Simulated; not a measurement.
# C2NH5, PBE: a self-consistent calculation at fixed positions

Program: an electronic-structure code (development build), plane waves with its own PAW datasets. The system is an isolated atom, molecule or cluster in a periodic box.

## Input

Lengths are in Å, energies in eV and positions fractional. Keys for the starting density, mixing and convergence are left out.

```yaml
crystal:
  lattice:
    - [12.794167, 0.0, 0.0]
    - [0.0, 12.271859, 0.0]
    - [0.0, 0.0, 14.442968]
  atoms:
    - { symbol: C, position: [0.480917811, 0.475811303, 0.414346892] }
    - { symbol: C, position: [0.515853109, 0.526594108, 0.503750034] }
    - { symbol: "N", position: [0.452680784, 0.525589432, 0.57455131] }
    - { symbol: H, position: [0.456989728, 0.544925408, 0.365719319] }
    - { symbol: H, position: [0.412850035, 0.430421538, 0.426399765] }
    - { symbol: H, position: [0.543370236, 0.435031893, 0.38655033] }
    - { symbol: H, position: [0.587149965, 0.569578462, 0.510513784] }
    - { symbol: H, position: [0.477231145, 0.563768846, 0.634280681] }
kpoints:
  mp_grid: { grid: [1, 1, 1], shift: [0.0, 0.0, 0.0] }
magnetization:
  spin_polarized: false
scf:
  occupations: { method: fermi_dirac }
  lower_state_search: "off"
hamiltonian:
  pseudopotentials: { kind: paw }
  xc: pbe
basis:
  ecutwfc: 420
```

## Result

- Free energy: -965.4373 eV per cell, -120.6797 eV per atom (its zero depends on the PAW datasets)
- Energy extrapolated to zero smearing: -965.4373 eV per cell
- Valence electrons: 18
- k-points at the start of the run: 1
- Spin: not polarised

Electrons near each atom are the smooth valence density's integral over a sphere (radii in Å: C 1.06, N 1.02, H 0.66). The spheres may overlap, only waves up to 11 Å⁻¹ are summed, and the values aren't ionic charges.

| Atom | Electrons |
|---|---|
| C 1 | 4.73 |
| C 2 | 4.76 |
| N 3 | 5.31 |
| H 4 | 0.81 |
| H 5 | 0.92 |
| H 6 | 0.96 |
| H 7 | 0.92 |
| H 8 | 0.94 |

Long-wave Fourier components of the smooth valence density, as its integral over the cell times exp(-iG·r), in electrons:

| h k l | d, Å | Re | Im |
|---|---|---|---|
| 0 0 1 | 14.443 | -15.6 | -0.63 |
| 1 0 0 | 12.794 | -16.9 | -1.79 |
| 0 1 0 | 12.272 | -17.0 | 1.04 |
| 1 0 1 | 9.577 | 14.9 | 2.04 |
| 1 0 -1 | 9.577 | 14.3 | 0.79 |
| 0 1 1 | 9.352 | 13.5 | -0.41 |
| 0 1 -1 | 9.352 | 15.8 | -1.52 |
| 1 1 0 | 8.856 | 15.8 | 0.75 |
| 1 -1 0 | 8.856 | 16.0 | 2.70 |
| 1 1 1 | 7.550 | -12.8 | -0.88 |
| 1 1 -1 | 7.550 | -14.4 | -0.04 |
| 1 -1 1 | 7.550 | -15.2 | -2.96 |
| 1 -1 -1 | 7.550 | -12.5 | -1.58 |
| 0 0 2 | 7.221 | 9.58 | 0.66 |

This state isn't known to be the ground state.
